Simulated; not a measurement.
# Sb4As2S4, a composed functional: a self-consistent calculation at fixed positions

Program: an electronic-structure code (development build), plane waves with its own PAW datasets. The cell is strained, with displaced atoms. It was generated, and needn't be a real material.

## Input

Lengths are in Å, energies in eV and positions fractional. Keys for the starting density, mixing and convergence are left out.

```yaml
crystal:
  lattice:
    - [-0.007692, 3.917669, 0.055994]
    - [5.194125, -1.969277, -0.019405]
    - [-0.067443, 1.799153, -11.240712]
  atoms:
    - { symbol: Sb, position: [0.891379, 0.710648, 0.819429] }
    - { symbol: Sb, position: [0.976014, 0.330834, 0.184789] }
    - { symbol: Sb, position: [0.918301, 0.266192, 0.632089] }
    - { symbol: Sb, position: [0.222121, 0.802833, 0.391718] }
    - { symbol: As, position: [0.333621, 0.750774, 0.955463] }
    - { symbol: As, position: [0.612727, 0.284242, 0.069386] }
    - { symbol: S, position: [0.225795, 0.191143, 0.77689] }
    - { symbol: S, position: [0.837126, 0.771294, 0.250784] }
    - { symbol: S, position: [0.543359, 0.837883, 0.601125] }
    - { symbol: S, position: [0.388278, 0.221911, 0.425529] }
kpoints:
  mp_grid: { grid: [5, 4, 2], shift: [0.5, 0.0, 0.5] }
magnetization:
  spin_polarized: false
scf:
  occupations: { method: fermi_dirac }
  lower_state_search: "off"
hamiltonian:
  pseudopotentials: { kind: paw }
  xc: { exchange: b88, correlation: pbe }
basis:
  ecutwfc: 420
```

## Result

- Free energy: -39370.4802 eV per cell, -3937.0480 eV per atom (its zero depends on the PAW datasets)
- Energy extrapolated to zero smearing: -39370.4349 eV per cell
- Valence electrons: 114
- k-points at the start of the run: 20
- Spin: not polarised

Electrons near each atom are the smooth valence density's integral over a sphere (radii in Å: Sb 1.40, As 1.40, S 1.32). The spheres may overlap, only waves up to 11 Å⁻¹ are summed, and the values aren't ionic charges.

| Atom | Electrons |
|---|---|
| Sb 1 | 13.17 |
| Sb 2 | 13.54 |
| Sb 3 | 13.16 |
| Sb 4 | 13.28 |
| As 5 | 14.05 |
| As 6 | 14.58 |
| S 7 | 5.42 |
| S 8 | 5.40 |
| S 9 | 5.36 |
| S 10 | 5.44 |

Long-wave Fourier components of the smooth valence density, as its integral over the cell times exp(-iG·r), in electrons:

| h k l | d, Å | Re | Im |
|---|---|---|---|
| 0 0 1 | 11.265 | 9.32 | -0.01 |
| 0 0 2 | 5.633 | -0.39 | -2.00 |
| 0 1 0 | 5.190 | -3.43 | 0.49 |
| 0 1 -1 | 4.727 | -1.47 | -1.50 |
| 0 1 1 | 4.701 | -18.9 | 3.48 |
| 0 1 -2 | 3.831 | 45.8 | -3.55 |
| 0 1 2 | 3.803 | -38.3 | 10.7 |
| 0 0 3 | 3.755 | 2.69 | -4.44 |
| 1 -1 0 | 3.636 | -24.5 | -3.94 |
| 1 0 0 | 3.629 | 10.7 | -1.21 |
| 1 -1 1 | 3.608 | -7.32 | 2.98 |
| 1 0 1 | 3.595 | -12.0 | 8.89 |
| 1 -1 -1 | 3.329 | -1.28 | -14.5 |
| 1 0 -1 | 3.328 | -4.18 | 2.05 |

This state isn't known to be the ground state.
